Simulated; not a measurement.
# CuCd2P2O8, a composed functional: a self-consistent calculation at fixed positions

Program: an electronic-structure code (development build), plane waves with its own PAW datasets. The cell is strained, with displaced atoms. It was generated, and needn't be a real material.

## Input

Lengths are in Å, energies in eV and positions fractional. Keys for the starting density, mixing and convergence are left out.

```yaml
crystal:
  lattice:
    - [4.646793, 0.011851, -0.089765]
    - [1.867963, 5.134868, -0.082017]
    - [0.300102, 1.689754, 6.381388]
  atoms:
    - { symbol: Cu, position: [0.990612, 0.01081, 0.98864] }
    - { symbol: Cd, position: [0.266119, 0.295161, 0.301915] }
    - { symbol: Cd, position: [0.700326, 0.730662, 0.682282] }
    - { symbol: P, position: [0.364643, 0.302052, 0.787004] }
    - { symbol: P, position: [0.632655, 0.669957, 0.207862] }
    - { symbol: O, position: [0.81632, 0.382388, 0.33931] }
    - { symbol: O, position: [0.229314, 0.60054, 0.694338] }
    - { symbol: O, position: [0.325454, 0.707542, 0.160501] }
    - { symbol: O, position: [0.692863, 0.273156, 0.839145] }
    - { symbol: O, position: [0.226928, 0.231172, 0.990742] }
    - { symbol: O, position: [0.775501, 0.770628, 0.011376] }
    - { symbol: O, position: [0.378168, 0.155547, 0.629735] }
    - { symbol: O, position: [0.624188, 0.880705, 0.332373] }
kpoints:
  mp_grid: { grid: [4, 4, 3], shift: [0.0, 0.0, 0.5] }
magnetization:
  spin_polarized: false
scf:
  occupations: { method: methfessel_paxton, width: 0.2093 }
  lower_state_search: "off"
hamiltonian:
  pseudopotentials: { kind: paw }
  xc: { exchange: r2scan, correlation: pbesol }
basis:
  ecutwfc: 500
```

## Result

- Free energy: -29274.8115 eV per cell, -2251.9086 eV per atom (its zero depends on the PAW datasets)
- Energy extrapolated to zero smearing: -29274.7979 eV per cell
- Valence electrons: 117
- k-points at the start of the run: 26
- Spin: not polarised

Electrons near each atom are the smooth valence density's integral over a sphere (radii in Å: Cu 1.40, Cd 1.40, P 1.39, O 0.95). The spheres may overlap, only waves up to 11 Å⁻¹ are summed, and the values aren't ionic charges.

| Atom | Electrons |
|---|---|
| Cu 1 | 19.63 |
| Cd 2 | 18.89 |
| Cd 3 | 18.59 |
| P 4 | 10.86 |
| P 5 | 10.59 |
| O 6 | 5.95 |
| O 7 | 5.97 |
| O 8 | 6.13 |
| O 9 | 6.08 |
| O 10 | 6.05 |
| O 11 | 6.03 |
| O 12 | 6.09 |
| O 13 | 5.95 |

Long-wave Fourier components of the smooth valence density, as the integral over the cell of the density times exp(-iG·r), in electrons:

| h k l | d, Å | Re | Im |
|---|---|---|---|
| 0 0 1 | 6.401 | 11.9 | 0.26 |
| 0 1 0 | 4.971 | 5.26 | -2.19 |
| 0 1 1 | 4.502 | 3.24 | 1.89 |
| 1 0 0 | 4.355 | -1.33 | 0.13 |
| 1 1 0 | 4.048 | -20.7 | 0.07 |
| 1 0 -1 | 3.708 | 36.6 | 1.69 |
| 1 1 1 | 3.669 | 21.8 | 4.27 |
| 0 1 -1 | 3.527 | 30.5 | -3.00 |
| 1 0 1 | 3.502 | 2.48 | -1.92 |
| 1 1 -1 | 3.218 | 26.1 | -2.33 |
| 0 0 2 | 3.200 | -11.8 | 0.44 |
| 0 1 2 | 3.057 | 50.7 | -0.14 |
| 1 -1 0 | 2.824 | 36.9 | 8.72 |
| 1 -1 -1 | 2.775 | 5.38 | -0.07 |

This state isn't known to be the ground state.
